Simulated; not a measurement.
# Ir3S4, a composed functional: a self-consistent calculation at fixed positions

Program: an electronic-structure code (development build), plane waves with its own PAW datasets. The cell is a known structure type with other elements put in, at an estimated volume. It was generated, and needn't be a real material.

## Input

Lengths are in Å, energies in eV and positions fractional. Keys for the starting density, mixing and convergence are left out.

```yaml
crystal:
  lattice:
    - [0.0, 3.50437865, 0.0]
    - [5.97085199, 0.0, 0.0]
    - [-2.98102726, 1.75218933, -5.04001607]
  atoms:
    - { symbol: Ir, position: [0.0, 0.0, 0.0] }
    - { symbol: Ir, position: [0.25, 0.75, 0.5] }
    - { symbol: Ir, position: [0.75, 0.25, 0.5] }
    - { symbol: S, position: [0.125, 0.20833, 0.75] }
    - { symbol: S, position: [0.875, 0.79167, 0.25] }
    - { symbol: S, position: [0.625, 0.70833, 0.75] }
    - { symbol: S, position: [0.375, 0.29167, 0.25] }
kpoints:
  mp_grid: { grid: [5, 4, 4], shift: [0.5, 0.0, 0.5] }
magnetization:
  spin_polarized: false
scf:
  occupations: { method: gaussian, width: 0.1334 }
  lower_state_search: "off"
hamiltonian:
  pseudopotentials: { kind: paw }
  xc: { exchange: { rpbe: 0.64, slater: 0.36 }, correlation: pbe }
basis:
  ecutwfc: 420
```

## Result

- Free energy: -38987.5927 eV per cell, -5569.6561 eV per atom (its zero depends on the PAW datasets)
- Energy extrapolated to zero smearing: -38987.5769 eV per cell
- Valence electrons: 75
- k-points at the start of the run: 40
- Spin: not polarised

Electrons near each atom are the smooth valence density's integral over a sphere (radii in Å: Ir 1.40, S 1.32). The spheres may overlap, only waves up to 11 Å⁻¹ are summed, and the values aren't ionic charges.

| Atom | Electrons |
|---|---|
| Ir 1 | 16.60 |
| Ir 2 | 16.48 |
| Ir 3 | 16.48 |
| S 4 | 5.67 |
| S 5 | 5.67 |
| S 6 | 5.83 |
| S 7 | 5.83 |

Long-wave Fourier components of the smooth valence density, as its integral over the cell times exp(-iG·r), in electrons:

| h k l | d, Å | Re | Im |
|---|---|---|---|
| 0 1 0 | 5.139 | 13.9 | 0.00 |
| 0 1 -1 | 5.135 | 13.9 | 0.00 |
| 0 0 1 | 5.040 | -13.8 | 0.00 |
| 1 0 0 | 3.310 | 10.8 | 0.00 |
| 1 0 1 | 3.310 | 10.8 | 0.00 |
| 1 1 0 | 3.022 | 24.8 | 0.00 |
| 1 -1 1 | 3.022 | 24.8 | 0.00 |
| 0 2 -1 | 2.985 | 24.6 | 0.00 |
| 0 1 1 | 2.929 | 9.66 | 0.00 |
| 0 1 -2 | 2.927 | 9.64 | 0.00 |
| 1 -1 0 | 2.592 | -1.85 | 0.00 |
| 1 1 1 | 2.592 | -1.85 | 0.00 |
| 1 1 -1 | 2.591 | -15.0 | 0.00 |
| 1 -1 2 | 2.591 | -15.0 | 0.00 |

This state isn't known to be the ground state.
